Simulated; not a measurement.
# O3PbTi, RPBE with spin-orbit coupling: a self-consistent calculation at fixed positions

Program: an electronic-structure code (development build), plane waves with its own PAW datasets. The cell is strained, with displaced atoms. It was generated, and needn't be a real material.

## Input

Lengths are in Å, energies in eV and positions fractional. Keys for the starting density, mixing and convergence are left out.

```yaml
crystal:
  lattice:
    - [3.99550585, 0.00306612, 0.01720291]
    - [0.00306612, 4.0157901, 0.02030928]
    - [0.0182204, 0.02151049, 4.19966931]
  atoms:
    - { symbol: O, position: [0.51513421, 0.02003817, 0.61184667] }
    - { symbol: O, position: [0.9917077, 0.51206612, 0.62969842] }
    - { symbol: O, position: [0.49185117, 0.48608978, 0.11766202] }
    - { symbol: Pb, position: [0.00116594, 0.9895898, 0.98510552] }
    - { symbol: Ti, position: [0.49924135, 0.5091411, 0.51916859], spin: 1, spin_axis: [0.00434, 0.00512, 0.99998] }
kpoints:
  mp_grid: { grid: [5, 5, 4], shift: [0.5, 0.0, 0.5] }
magnetization:
  noncollinear: true
  spin_orbit: true
scf:
  occupations: { method: gaussian, width: 0.0416 }
hamiltonian:
  pseudopotentials: { kind: paw_fr }
  xc: rpbe
basis:
  ecutwfc: 420
```

## Result

- Free energy: -16175.4927 eV per cell, -3235.0985 eV per atom (its zero depends on the PAW datasets)
- Energy extrapolated to zero smearing: -16175.4927 eV per cell
- Valence electrons: 44
- k-points at the start of the run: 100
- Spin: spinor wavefunctions, with every site's spin moment under 0.01 μB

Electrons near each atom are the smooth valence density's integral over a sphere (radii in Å: O 0.95, Pb 1.40, Ti 1.40). The spheres may overlap, only waves up to 11 Å⁻¹ are summed, and the values aren't ionic charges.

| Atom | Electrons |
|---|---|
| O 1 | 5.67 |
| O 2 | 5.67 |
| O 3 | 5.73 |
| Pb 4 | 11.84 |
| Ti 5 | 11.96 |

Long-wave Fourier components of the smooth valence density, as the integral over the cell of the density times exp(-iG·r), in electrons:

| h k l | d, Å | Re | Im |
|---|---|---|---|
| 0 0 1 | 4.199 | -2.84 | 5.59 |
| 0 1 0 | 4.016 | -4.34 | 0.39 |
| 1 0 0 | 3.995 | -4.31 | 0.39 |
| 0 1 1 | 2.917 | 10.4 | 2.40 |
| 1 0 1 | 2.907 | 10.6 | 2.49 |
| 0 1 -1 | 2.888 | 10.7 | -2.41 |
| 1 0 -1 | 2.882 | 11.7 | -3.81 |
| 1 1 0 | 2.834 | 9.56 | 1.71 |
| 1 -1 0 | 2.830 | 9.51 | -0.94 |
| 1 1 1 | 2.364 | 7.59 | -6.07 |
| 1 -1 -1 | 2.348 | 7.49 | 5.95 |
| 1 -1 1 | 2.346 | 8.14 | -6.83 |
| 1 1 -1 | 2.335 | 7.93 | 6.60 |
| 0 0 2 | 2.100 | 10.1 | -10.0 |

This state isn't known to be the ground state.
